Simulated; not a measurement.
# KTmS2, PBE +U: a self-consistent calculation at fixed positions

Program: an electronic-structure code (development build), plane waves with its own PAW datasets. The cell is strained, with displaced atoms. It was generated, and needn't be a real material.

## Input

Lengths are in Å, energies in eV and positions fractional. Keys for the starting density, mixing and convergence are left out.

```yaml
crystal:
  lattice:
    - [2.055962, 3.430959, -0.018309]
    - [-1.954957, 3.372644, 0.063122]
    - [-0.182771, -2.220494, 7.308288]
  atoms:
    - { symbol: K, position: [0.998401, 0.988439, 0.999715] }
    - { symbol: Tm, position: [0.51189, 0.501896, 0.508307], spin: -0.49 }
    - { symbol: S, position: [0.21647, 0.258965, 0.707222] }
    - { symbol: S, position: [0.780652, 0.759076, 0.290923] }
kpoints:
  mp_grid: { grid: [5, 5, 3], shift: [0.5, 0.5, 0.0] }
magnetization:
  spin_polarized: true
scf:
  occupations: { method: fermi_dirac, width: 0.0474 }
hamiltonian:
  pseudopotentials: { kind: paw }
  xc: pbe
  hubbard: { projectors: atomic, sites: [{ species: Tm, l: f, u_eff: 3.21 }] }
basis:
  ecutwfc: 420
```

## Result

- Free energy: -16259.7470 eV per cell, -4064.9368 eV per atom (its zero depends on the PAW datasets)
- Valence electrons: 44
- Spin: collinear
- Total spin moment of the cell: about -2.0 μB

Electrons near each atom are the smooth valence density's integral over a sphere (radii in Å: K 1.40, Tm 1.40, S 1.32). The spheres may overlap, only waves up to 11 Å⁻¹ are summed, and the values aren't ionic charges. The spin moments are the program's own, from other spheres that don't overlap.

| Atom | Electrons | Spin moment, μB |
|---|---|---|
| K 1 | 7.89 | 0.00 |
| Tm 2 | 20.68 | -1.85 |
| S 3 | 5.42 | -0.04 |
| S 4 | 5.35 | -0.05 |

Eigenvalues of the Hubbard occupation matrices (spin up; spin down):

- Tm 2 4f: 0.05 0.14 1.00 1.00 1.00 1.00 1.00; 1.00 1.00 1.00 1.00 1.00 1.00 1.00

Long-wave Fourier components of the smooth valence density, as its integral over the cell times exp(-iG·r), in electrons:

| h k l | d, Å | Re | Im |
|---|---|---|---|
| 0 0 1 | 7.318 | -15.9 | 1.07 |
| 0 0 2 | 3.659 | 16.8 | -1.85 |
| 1 0 0 | 3.439 | -9.67 | 1.31 |
| 0 1 0 | 3.389 | -11.0 | 0.60 |
| 1 0 -1 | 3.361 | 15.7 | -0.35 |
| 1 1 -1 | 3.353 | -10.6 | 1.01 |
| 1 1 0 | 3.261 | 15.7 | -0.68 |
| 0 1 -1 | 3.217 | 15.8 | 1.41 |
| 0 1 1 | 2.951 | 25.5 | -0.88 |
| 1 0 1 | 2.913 | 24.7 | -1.80 |
| 1 1 -2 | 2.873 | 24.7 | 0.37 |
| 1 0 -2 | 2.775 | -8.69 | -0.41 |
| 1 1 1 | 2.707 | -7.98 | 2.33 |
| 0 1 -2 | 2.639 | -7.83 | -1.18 |

This state isn't known to be the ground state. An open f shell has many self-consistent states, and a run often ends in a higher one.
